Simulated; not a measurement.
# Fe2Ge2Pr, r2SCAN: a self-consistent calculation at fixed positions

Program: an electronic-structure code (development build), plane waves with its own PAW datasets. The cell is a known structure type with other elements put in, at an estimated volume. It was generated, and needn't be a real material.

## Input

Lengths are in Å, energies in eV and positions fractional. Keys for the starting density, mixing and convergence are left out.

```yaml
crystal:
  lattice:
    - [0.0, 3.959548, 0.0]
    - [3.959548, 0.0, 0.0]
    - [1.979774, 1.979774, -5.273752]
  atoms:
    - { symbol: Fe, position: [0.75, 0.25, 0.5] }
    - { symbol: Fe, position: [0.25, 0.75, 0.5] }
    - { symbol: Ge, position: [0.375, 0.375, 0.25] }
    - { symbol: Ge, position: [0.625, 0.625, 0.75] }
    - { symbol: Pr, position: [0.0, 0.0, 0.0] }
kpoints:
  mp_grid: { grid: [5, 5, 4], shift: [0.0, 0.0, 0.0] }
magnetization:
  spin_polarized: false
scf:
  occupations: { method: cold, width: 0.2855 }
  lower_state_search: standard
hamiltonian:
  pseudopotentials: { kind: paw }
  xc: r2scan
basis:
  ecutwfc: 500
```

## Result

- Free energy: -24525.9775 eV per cell, -4905.1955 eV per atom (its zero depends on the PAW datasets)
- Energy extrapolated to zero smearing: -24525.9555 eV per cell
- Valence electrons: 73
- k-points at the start of the run: 33
- Spin: not polarised

Electrons near each atom are the smooth valence density's integral over a sphere (radii in Å: Fe 1.40, Ge 1.40, Pr 1.40). The spheres may overlap, only waves up to 11 Å⁻¹ are summed, and the values aren't ionic charges.

| Atom | Electrons |
|---|---|
| Fe 1 | 15.90 |
| Fe 2 | 15.90 |
| Ge 3 | 13.41 |
| Ge 4 | 13.41 |
| Pr 5 | 10.41 |

Long-wave Fourier components of the smooth valence density, as its integral over the cell times exp(-iG·r), in electrons:

| h k l | d, Å | Re | Im |
|---|---|---|---|
| 0 0 1 | 5.274 | -19.0 | 0.00 |
| 0 1 0 | 3.707 | -8.05 | 0.00 |
| 0 1 1 | 3.707 | -8.05 | 0.00 |
| 1 0 0 | 3.707 | -8.05 | 0.00 |
| 1 0 1 | 3.707 | -8.05 | 0.00 |
| 1 1 1 | 2.800 | 1.56 | 0.00 |
| 1 -1 0 | 2.800 | 1.56 | 0.00 |
| 0 0 2 | 2.637 | 7.49 | 0.00 |
| 0 1 2 | 2.629 | 17.1 | 0.00 |
| 0 1 -1 | 2.629 | 17.1 | 0.00 |
| 1 0 2 | 2.629 | 17.1 | 0.00 |
| 1 0 -1 | 2.629 | 17.1 | 0.00 |
| 1 1 0 | 2.473 | 24.1 | 0.00 |
| 1 1 2 | 2.473 | 24.1 | 0.00 |

This state isn't known to be the ground state.
